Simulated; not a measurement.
# La4Au4Se4, a composed functional: a self-consistent calculation at fixed positions

Program: an electronic-structure code (development build), plane waves with its own PAW datasets. The cell is a known structure type with other elements put in, at an estimated volume. It was generated, and needn't be a real material.

## Input

Lengths are in Å, energies in eV and positions fractional. Keys for the starting density, mixing and convergence are left out.

```yaml
crystal:
  lattice:
    - [7.469815, 0.0, 0.0]
    - [0.0, 3.977438, 0.0]
    - [0.0, 0.0, 9.817991]
  atoms:
    - { symbol: La, position: [0.22219, 0.25, 0.34357] }
    - { symbol: La, position: [0.27781, 0.75, 0.84357] }
    - { symbol: La, position: [0.72219, 0.25, 0.15643] }
    - { symbol: La, position: [0.77781, 0.75, 0.65643] }
    - { symbol: Au, position: [0.08944, 0.25, 0.03845] }
    - { symbol: Au, position: [0.41056, 0.75, 0.53845] }
    - { symbol: Au, position: [0.58944, 0.25, 0.46155] }
    - { symbol: Au, position: [0.91056, 0.75, 0.96155] }
    - { symbol: Se, position: [0.09344, 0.25, 0.65021] }
    - { symbol: Se, position: [0.40656, 0.75, 0.15021] }
    - { symbol: Se, position: [0.59344, 0.25, 0.84979] }
    - { symbol: Se, position: [0.90656, 0.75, 0.34979] }
kpoints:
  mp_grid: { grid: [3, 5, 2], shift: [0.5, 0.5, 0.5] }
magnetization:
  spin_polarized: false
scf:
  occupations: { method: fermi_dirac }
  lower_state_search: "off"
hamiltonian:
  pseudopotentials: { kind: paw }
  xc: { exchange: r2scan, correlation: pbe }
basis:
  ecutwfc: 500
```

## Result

- Free energy: -99629.3099 eV per cell, -8302.4425 eV per atom (its zero depends on the PAW datasets)
- Energy extrapolated to zero smearing: -99629.2749 eV per cell
- Valence electrons: 184
- k-points at the start of the run: 6
- Spin: not polarised

Electrons near each atom are the smooth valence density's integral over a sphere (radii in Å: La 1.40, Au 1.40, Se 1.40). The spheres may overlap, only waves up to 11 Å⁻¹ are summed, and the values aren't ionic charges.

| Atom | Electrons |
|---|---|
| La 1 | 8.20 |
| La 2 | 8.20 |
| La 3 | 8.20 |
| La 4 | 8.20 |
| Au 5 | 18.12 |
| Au 6 | 18.12 |
| Au 7 | 18.12 |
| Au 8 | 18.12 |
| Se 9 | 15.12 |
| Se 10 | 15.12 |
| Se 11 | 15.12 |
| Se 12 | 15.12 |

Long-wave Fourier components of the smooth valence density, as its integral over the cell times exp(-iG·r), in electrons:

| h k l | d, Å | Re | Im |
|---|---|---|---|
| 1 0 1 | 5.945 | 23.5 | 0.00 |
| 1 0 -1 | 5.945 | 23.5 | 0.00 |
| 0 0 2 | 4.909 | 27.6 | 0.00 |
| 1 0 2 | 4.102 | -19.7 | 0.00 |
| 1 0 -2 | 4.102 | 19.7 | 0.00 |
| 2 0 0 | 3.735 | 22.7 | 0.00 |
| 0 1 1 | 3.686 | 9.06 | 0.00 |
| 0 1 -1 | 3.686 | -9.06 | 0.00 |
| 2 0 1 | 3.491 | 18.7 | 0.00 |
| 2 0 -1 | 3.491 | -18.7 | 0.00 |
| 1 1 1 | 3.306 | -1.09 | 0.00 |
| 1 1 -1 | 3.306 | -1.09 | 0.00 |
| 1 -1 1 | 3.306 | 1.09 | 0.00 |
| 1 -1 -1 | 3.306 | 1.09 | 0.00 |

This state isn't known to be the ground state.
